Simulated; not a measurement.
# Os2O4, LDA +U: a self-consistent calculation at fixed positions

Program: an electronic-structure code (development build), plane waves with its own PAW datasets. The cell is a known structure type with other elements put in, at an estimated volume. It was generated, and needn't be a real material.

## Input

Lengths are in Å, energies in eV and positions fractional. Keys for the starting density, mixing and convergence are left out.

```yaml
crystal:
  lattice:
    - [4.71439379, 0.0, 0.0]
    - [0.0, 4.71439379, 0.0]
    - [0.0, 0.0, 3.09901466]
  atoms:
    - { symbol: Os, position: [0.0, 0.0, 0.0], spin: 4.0 }
    - { symbol: Os, position: [0.5, 0.5, 0.5], spin: 4.0 }
    - { symbol: O, position: [0.304, 0.304, 0.0] }
    - { symbol: O, position: [0.696, 0.696, 0.0] }
    - { symbol: O, position: [0.804, 0.196, 0.5] }
    - { symbol: O, position: [0.196, 0.804, 0.5] }
kpoints:
  mp_grid: { grid: [4, 4, 6], shift: [0.5, 0.5, 0.0] }
magnetization:
  spin_polarized: true
scf:
  occupations: { method: fermi_dirac, width: 0.0747 }
hamiltonian:
  pseudopotentials: { kind: paw }
  xc: lda
  hubbard:
    projectors: all-electron-ortho-atomic
    sites: [{ species: Os, l: d, u_eff: 2.72 }]
basis:
  ecutwfc: 420
```

## Result

- Free energy: -24448.2353 eV per cell, -4074.7059 eV per atom (its zero depends on the PAW datasets)
- Energy extrapolated to zero smearing: -24448.2282 eV per cell
- Valence electrons: 56
- k-points at the start of the run: 48 (the crystal's symmetry wasn't imposed)
- Spin: collinear
- Total spin moment of the cell: about 0.0 μB

Electrons near each atom are the smooth valence density's integral over a sphere (radii in Å: Os 1.40, O 0.95). The spheres may overlap, only waves up to 11 Å⁻¹ are summed, and the values aren't ionic charges. The spin moments are the program's own, from other spheres that don't overlap.

| Atom | Electrons | Spin moment, μB |
|---|---|---|
| Os 1 | 15.15 | 0.77 |
| Os 2 | 15.15 | -0.77 |
| O 3 | 5.71 | -0.02 |
| O 4 | 5.71 | -0.02 |
| O 5 | 5.71 | 0.02 |
| O 6 | 5.71 | 0.02 |

Long-wave Fourier components of the smooth valence density, as its integral over the cell times exp(-iG·r), in electrons:

| h k l | d, Å | Re | Im |
|---|---|---|---|
| 1 1 0 | 3.334 | 21.6 | 0.00 |
| 1 -1 0 | 3.334 | 21.6 | 0.00 |
| 0 1 1 | 2.590 | 9.93 | 0.00 |
| 0 1 -1 | 2.590 | 9.93 | 0.00 |
| 1 0 1 | 2.590 | 9.93 | 0.00 |
| 1 0 -1 | 2.590 | 9.93 | 0.00 |
| 0 2 0 | 2.357 | 2.28 | 0.00 |
| 2 0 0 | 2.357 | 2.28 | 0.00 |
| 1 1 1 | 2.270 | -12.2 | 0.00 |
| 1 1 -1 | 2.270 | -12.2 | 0.00 |
| 1 -1 1 | 2.270 | 12.2 | 0.00 |
| 1 -1 -1 | 2.270 | 12.2 | 0.00 |
| 1 2 0 | 2.108 | 7.72 | 0.00 |
| 1 -2 0 | 2.108 | -7.72 | 0.00 |

This state isn't known to be the ground state.
